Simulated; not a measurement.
# C3Mo2Ho2, revPBE: a self-consistent calculation at fixed positions

Program: an electronic-structure code (development build), plane waves with its own PAW datasets. The cell matches entry 1521828 of the Crystallography Open Database, at 1.050 times its volume per atom.

## Input

Lengths are in Å, energies in eV and positions fractional. Keys for the starting density, mixing and convergence are left out.

```yaml
crystal:
  lattice:
    - [5.90307445, 1.68732594, 0.0]
    - [5.90307445, -1.68732594, 0.0]
    - [2.11845975, 0.0, -5.34979335]
  atoms:
    - { symbol: C, position: [0.7501, 0.7501, 0.7278] }
    - { symbol: C, position: [0.2499, 0.2499, 0.2722] }
    - { symbol: C, position: [0.0, 0.0, 0.0] }
    - { symbol: Mo, position: [0.1511, 0.1511, 0.6689] }
    - { symbol: Mo, position: [0.8489, 0.8489, 0.3311] }
    - { symbol: Ho, position: [0.3902, 0.3902, 0.8301] }
    - { symbol: Ho, position: [0.6098, 0.6098, 0.1699] }
kpoints:
  mp_grid: { grid: [6, 6, 4], shift: [0.0, 0.0, 0.5] }
magnetization:
  spin_polarized: false
scf:
  occupations: { method: fermi_dirac }
  lower_state_search: "off"
hamiltonian:
  pseudopotentials: { kind: paw }
  xc: revpbe
basis:
  ecutwfc: 420
```

## Result

- Free energy: -33329.3900 eV per cell, -4761.3414 eV per atom (its zero depends on the PAW datasets)
- Energy extrapolated to zero smearing: -33328.7436 eV per cell
- Valence electrons: 82
- k-points at the start of the run: 42
- Spin: not polarised

Electrons near each atom are the smooth valence density's integral over a sphere (radii in Å: C 1.06, Mo 1.40, Ho 1.40). The spheres may overlap, only waves up to 11 Å⁻¹ are summed, and the values aren't ionic charges.

| Atom | Electrons |
|---|---|
| C 1 | 3.83 |
| C 2 | 3.83 |
| C 3 | 3.84 |
| Mo 4 | 12.89 |
| Mo 5 | 12.89 |
| Ho 6 | 19.05 |
| Ho 7 | 19.05 |

Long-wave Fourier components of the smooth valence density, as its integral over the cell times exp(-iG·r), in electrons:

| h k l | d, Å | Re | Im |
|---|---|---|---|
| 1 1 0 | 5.488 | -4.03 | 0.00 |
| 0 0 1 | 5.350 | 8.71 | 0.00 |
| 1 1 1 | 4.819 | -0.95 | 0.00 |
| 1 1 -1 | 3.275 | 19.5 | 0.00 |
| 0 1 0 | 3.226 | -9.69 | 0.00 |
| 1 0 0 | 3.226 | -9.69 | 0.00 |
| 2 2 1 | 2.916 | -21.1 | 0.00 |
| 0 1 1 | 2.905 | 8.95 | 0.00 |
| 1 0 1 | 2.905 | 8.95 | 0.00 |
| 1 1 2 | 2.854 | -26.9 | 0.00 |
| 2 2 0 | 2.744 | -28.1 | 0.00 |
| 0 0 2 | 2.675 | -22.2 | 0.00 |
| 0 1 -1 | 2.639 | -30.1 | 0.00 |
| 1 0 -1 | 2.639 | -30.1 | 0.00 |

This state isn't known to be the ground state.
